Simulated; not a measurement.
# SnB2O6Mg, a composed functional: a self-consistent calculation at fixed positions

Program: an electronic-structure code (development build), plane waves with its own PAW datasets. The cell is strained, with displaced atoms. It was generated, and needn't be a real material.

## Input

Lengths are in Å, energies in eV and positions fractional. Keys for the starting density, mixing and convergence are left out.

```yaml
crystal:
  lattice:
    - [2.332421, 4.100094, -0.027244]
    - [-2.365892, 4.119418, 0.001743]
    - [-2.385382, 1.364011, 5.047209]
  atoms:
    - { symbol: Sn, position: [0.502544, 0.997101, 0.499445] }
    - { symbol: B, position: [0.267049, 0.459975, 0.810578] }
    - { symbol: B, position: [0.731738, 0.534705, 0.19185] }
    - { symbol: O, position: [0.511885, 0.246537, 0.736926] }
    - { symbol: O, position: [0.233578, 0.781849, 0.740076] }
    - { symbol: O, position: [0.9724, 0.504935, 0.730406] }
    - { symbol: O, position: [0.477245, 0.749504, 0.268786] }
    - { symbol: O, position: [0.763779, 0.211097, 0.261066] }
    - { symbol: O, position: [0.025303, 0.497492, 0.269344] }
    - { symbol: Mg, position: [0.000503, 0.000332, 0.005877] }
kpoints:
  mp_grid: { grid: [3, 3, 2], shift: [0, 0, 0] }
magnetization:
  spin_polarized: false
scf:
  occupations: { method: fermi_dirac }
hamiltonian:
  pseudopotentials: { kind: paw }
  xc: { preset: r2scan0, exx: 0.212 }
basis:
  ecutwfc: 500
```

## Result

The hybrid ran on the mesh above. Its free energy and density were then corrected to a 5×5×4 mesh, by adding the change that an r2SCAN run showed between the two meshes.

- Free energy: -11693.2716 eV per cell, -1169.3272 eV per atom (its zero depends on the PAW datasets)
- Valence electrons: 66
- k-points at the start of the run: 10
- Spin: not polarised

Electrons near each atom are the smooth valence density's integral over a sphere (radii in Å: Sn 1.40, B 1.15, O 0.95, Mg 1.40). The spheres may overlap, only waves up to 11 Å⁻¹ are summed, and the values aren't ionic charges.

| Atom | Electrons |
|---|---|
| Sn 1 | 12.25 |
| B 2 | 5.99 |
| B 3 | 5.70 |
| O 4 | 6.00 |
| O 5 | 5.97 |
| O 6 | 5.98 |
| O 7 | 5.97 |
| O 8 | 5.98 |
| O 9 | 5.96 |
| Mg 10 | 9.28 |

Long-wave Fourier components of the smooth valence density, as the integral over the cell of the density times exp(-iG·r), in electrons:

| h k l | d, Å | Re | Im |
|---|---|---|---|
| 0 0 1 | 5.037 | -4.23 | -0.31 |
| 1 1 0 | 3.972 | -1.03 | 0.30 |
| 0 1 1 | 3.958 | -1.06 | -0.78 |
| 1 0 0 | 3.911 | -1.12 | -0.15 |
| 1 1 1 | 3.601 | 7.10 | -0.56 |
| 1 0 -1 | 3.600 | 6.38 | 0.04 |
| 0 1 0 | 3.588 | 6.15 | 0.23 |
| 1 1 -1 | 2.790 | 22.9 | 0.76 |
| 0 1 2 | 2.787 | 22.0 | -0.35 |
| 1 0 1 | 2.748 | 21.9 | -0.36 |
| 0 0 2 | 2.518 | -11.6 | -0.09 |
| 1 0 -2 | 2.441 | -1.15 | 1.09 |
| 1 1 2 | 2.427 | -0.83 | -0.75 |
| 0 1 -1 | 2.422 | -0.14 | 0.07 |

This state isn't known to be the ground state.
